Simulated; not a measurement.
# Si4Gd4Co2, PBE: a self-consistent calculation at fixed positions

Program: an electronic-structure code (development build), plane waves with its own PAW datasets. The cell matches entry 1532881 of the Crystallography Open Database, at 0.986 times its volume per atom.

## Input

Lengths are in Å, energies in eV and positions fractional. Keys for the starting density, mixing and convergence are left out.

```yaml
crystal:
  lattice:
    - [0.0, 4.142986, 0.0]
    - [5.256376, -2.071493, 0.0]
    - [-0.377965, 2.071493, -8.764774]
  atoms:
    - { symbol: Si, position: [0.3495, 0.2641, 0.5651] }
    - { symbol: Si, position: [0.6505, 0.7359, 0.4349] }
    - { symbol: Gd, position: [0.18848, 0.27187, 0.89491] }
    - { symbol: Gd, position: [0.81152, 0.72813, 0.10509] }
    - { symbol: Gd, position: [0.99928, 0.67198, 0.67342] }
    - { symbol: Gd, position: [0.00072, 0.32802, 0.32658] }
    - { symbol: Co, position: [0.2726, 0.9222, 0.377] }
    - { symbol: Co, position: [0.7274, 0.0778, 0.623] }
    - { symbol: Si, position: [0.497, 0.8693, 0.8753] }
    - { symbol: Si, position: [0.503, 0.1307, 0.1247] }
kpoints:
  mp_grid: { grid: [5, 4, 2], shift: [0.0, 0.0, 0.0] }
magnetization:
  spin_polarized: false
scf:
  occupations: { method: fermi_dirac }
  lower_state_search: "off"
hamiltonian:
  pseudopotentials: { kind: paw }
  xc: pbe
basis:
  ecutwfc: 420
```

## Result

- Free energy: -50103.4472 eV per cell, -5010.3447 eV per atom (its zero depends on the PAW datasets)
- Energy extrapolated to zero smearing: -50101.8416 eV per cell
- Valence electrons: 122
- k-points at the start of the run: 22
- Spin: not polarised

Electrons near each atom are the smooth valence density's integral over a sphere (radii in Å: Si 1.40, Gd 1.40, Co 1.39). The spheres may overlap, only waves up to 11 Å⁻¹ are summed, and the values aren't ionic charges.

| Atom | Electrons |
|---|---|
| Si 1 | 3.54 |
| Si 2 | 3.54 |
| Gd 3 | 15.93 |
| Gd 4 | 15.93 |
| Gd 5 | 15.96 |
| Gd 6 | 15.96 |
| Co 7 | 16.85 |
| Co 8 | 16.85 |
| Si 9 | 3.47 |
| Si 10 | 3.47 |

Long-wave Fourier components of the smooth valence density, as its integral over the cell times exp(-iG·r), in electrons:

| h k l | d, Å | Re | Im |
|---|---|---|---|
| 0 0 1 | 8.765 | -14.0 | 0.00 |
| 0 1 0 | 5.252 | 12.5 | 0.00 |
| 0 1 -1 | 4.593 | -17.2 | 0.00 |
| 0 1 1 | 4.422 | -8.63 | 0.00 |
| 0 0 2 | 4.382 | -5.04 | 0.00 |
| 1 0 0 | 3.777 | 24.6 | 0.00 |
| 1 -1 1 | 3.777 | 24.6 | 0.00 |
| 1 0 1 | 3.752 | -5.94 | 0.00 |
| 1 -1 0 | 3.752 | -5.94 | 0.00 |
| 0 1 -2 | 3.438 | -16.3 | 0.00 |
| 0 1 2 | 3.296 | 27.3 | 0.00 |
| 1 0 -1 | 3.241 | 3.03 | 0.00 |
| 1 -1 2 | 3.241 | 3.03 | 0.00 |
| 1 0 2 | 3.194 | 32.7 | 0.00 |

This state isn't known to be the ground state.
